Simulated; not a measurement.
# TiF6Sc, r2SCAN +U: a self-consistent calculation at fixed positions

Program: an electronic-structure code (development build), plane waves with its own PAW datasets. The cell is a known structure type with other elements put in, then strained and with its atoms displaced. It was generated, and needn't be a real material.

## Input

Lengths are in Å, energies in eV and positions fractional. Keys for the starting density, mixing and convergence are left out.

```yaml
crystal:
  lattice:
    - [-0.006544, 4.090544, 4.106197]
    - [4.15466, 0.014508, 4.085144]
    - [4.217078, 4.13191, -0.047909]
  atoms:
    - { symbol: Ti, position: [0.490995, 0.504277, 0.529225], spin: 1.0 }
    - { symbol: F, position: [0.283454, 0.256725, 0.739849] }
    - { symbol: F, position: [0.752411, 0.80073, 0.242645] }
    - { symbol: F, position: [0.727876, 0.249938, 0.207667] }
    - { symbol: F, position: [0.214897, 0.791999, 0.781541] }
    - { symbol: F, position: [0.298833, 0.730376, 0.225449] }
    - { symbol: F, position: [0.788932, 0.215564, 0.741234] }
    - { symbol: Sc, position: [0.066501, 0.990835, 0.995642] }
kpoints:
  mp_grid: { grid: [4, 4, 4], shift: [0.0, 0.0, 0.5] }
magnetization:
  spin_polarized: true
scf:
  occupations: { method: fermi_dirac }
hamiltonian:
  pseudopotentials: { kind: paw }
  xc: r2scan
  hubbard:
    projectors: all-electron-ortho-atomic
    sites: [{ species: Ti, l: d, u_eff: 6.16 }]
total_charge: -2
basis:
  ecutwfc: 500
```

## Result

- Free energy: -9502.9413 eV per cell, -1187.8677 eV per atom (its zero depends on the PAW datasets)
- Energy extrapolated to zero smearing: -9502.8971 eV per cell
- Valence electrons: 67
- k-points at the start of the run: 32
- Spin: collinear
- Total spin moment of the cell: about 2.5 μB

Electrons near each atom are the smooth valence density's integral over a sphere (radii in Å: Ti 1.40, F 0.96, Sc 1.40). The spheres may overlap, only waves up to 11 Å⁻¹ are summed, and the values aren't ionic charges. The spin moments are the program's own, from other spheres that don't overlap.

| Atom | Electrons | Spin moment, μB |
|---|---|---|
| Ti 1 | 11.11 | 1.29 |
| F 2 | 6.87 | 0.01 |
| F 3 | 6.77 | 0.01 |
| F 4 | 6.77 | 0.00 |
| F 5 | 6.87 | 0.01 |
| F 6 | 6.84 | 0.01 |
| F 7 | 6.79 | 0.01 |
| Sc 8 | 10.81 | 0.19 |

Eigenvalues of the Hubbard occupation matrices (spin up; spin down):

- Ti 1 3d: 0.06 0.07 0.11 0.99 0.99; 0.03 0.03 0.04 0.06 0.10

Long-wave Fourier components of the smooth valence density, as its integral over the cell times exp(-iG·r), in electrons:

| h k l | d, Å | Re | Im |
|---|---|---|---|
| 0 0 1 | 4.835 | 2.64 | 2.01 |
| 1 0 0 | 4.771 | -2.86 | -3.36 |
| 1 1 1 | 4.761 | 2.99 | -1.02 |
| 0 1 0 | 4.740 | 3.01 | 0.20 |
| 0 1 1 | 4.188 | 29.2 | 1.80 |
| 1 1 0 | 4.119 | 29.0 | 0.44 |
| 1 0 1 | 4.104 | 28.0 | -0.02 |
| 1 0 -1 | 2.961 | 1.62 | -4.75 |
| 1 1 2 | 2.951 | 3.36 | -8.54 |
| 0 1 -1 | 2.917 | 2.62 | 1.37 |
| 1 2 1 | 2.913 | 4.12 | 3.71 |
| 1 -1 0 | 2.912 | 3.14 | -0.13 |
| 2 1 1 | 2.898 | 1.05 | 4.51 |
| 0 1 2 | 2.540 | -7.08 | 3.77 |

This state isn't known to be the ground state.
